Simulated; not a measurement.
# Cd4Se4, r2SCAN: a self-consistent calculation at fixed positions

Program: an electronic-structure code (development build), plane waves with its own PAW datasets. The cell is a slab in vacuum. It was generated, and needn't be a real material.

## Input

Lengths are in Å, energies in eV and positions fractional. Keys for the starting density, mixing and convergence are left out.

```yaml
crystal:
  lattice:
    - [4.398591, 0.0, 0.0]
    - [-0.013464, -7.238566, 0.0]
    - [0.0, 0.0, 14.475713]
  atoms:
    - { symbol: Cd, position: [0.474362, 0.028111, 0.073411] }
    - { symbol: Cd, position: [0.96, 0.029776, 0.291656] }
    - { symbol: Cd, position: [0.976783, 0.537647, 0.165915] }
    - { symbol: Cd, position: [0.44241, 0.492659, 0.413821] }
    - { symbol: Se, position: [0.518705, 0.680075, 0.08022] }
    - { symbol: Se, position: [0.993949, 0.632948, 0.320819] }
    - { symbol: Se, position: [0.962902, 0.129231, 0.159746] }
    - { symbol: Se, position: [0.492227, 0.158904, 0.40392] }
kpoints:
  mp_grid: { grid: [4, 3, 1], shift: [0.5, 0.5, 0.0] }
magnetization:
  spin_polarized: false
scf:
  occupations: { method: fermi_dirac }
  lower_state_search: "off"
hamiltonian:
  pseudopotentials: { kind: paw }
  xc: r2scan
basis:
  ecutwfc: 500
```

## Result

- Free energy: -54985.7736 eV per cell, -6873.2217 eV per atom (its zero depends on the PAW datasets)
- Energy extrapolated to zero smearing: -54985.7732 eV per cell
- Valence electrons: 144
- k-points at the start of the run: 6
- Spin: not polarised

Electrons near each atom are the smooth valence density's integral over a sphere (radii in Å: Cd 1.40, Se 1.40). The spheres may overlap, only waves up to 11 Å⁻¹ are summed, and the values aren't ionic charges.

| Atom | Electrons |
|---|---|
| Cd 1 | 18.69 |
| Cd 2 | 19.06 |
| Cd 3 | 18.77 |
| Cd 4 | 18.68 |
| Se 5 | 15.04 |
| Se 6 | 15.15 |
| Se 7 | 15.64 |
| Se 8 | 15.02 |

Long-wave Fourier components of the smooth valence density, as its integral over the cell times exp(-iG·r), in electrons:

| h k l | d, Å | Re | Im |
|---|---|---|---|
| 0 0 1 | 14.476 | 8.02 | -98.6 |
| 0 1 0 | 7.239 | 1.90 | -1.92 |
| 0 0 2 | 7.238 | -7.69 | -5.78 |
| 0 1 1 | 6.474 | 14.1 | 10.8 |
| 0 1 -1 | 6.474 | 16.4 | 14.2 |
| 0 1 2 | 5.118 | 5.06 | -10.6 |
| 0 1 -2 | 5.118 | -10.6 | 8.58 |
| 0 0 3 | 4.825 | 2.92 | -47.1 |
| 1 0 0 | 4.399 | 0.32 | 2.54 |
| 1 0 1 | 4.209 | 8.35 | -16.7 |
| 1 0 -1 | 4.209 | -1.89 | 28.6 |
| 0 1 3 | 4.015 | 8.51 | 17.3 |
| 0 1 -3 | 4.015 | 15.8 | 3.20 |
| 1 -1 0 | 3.762 | -1.62 | 1.49 |

This state isn't known to be the ground state.
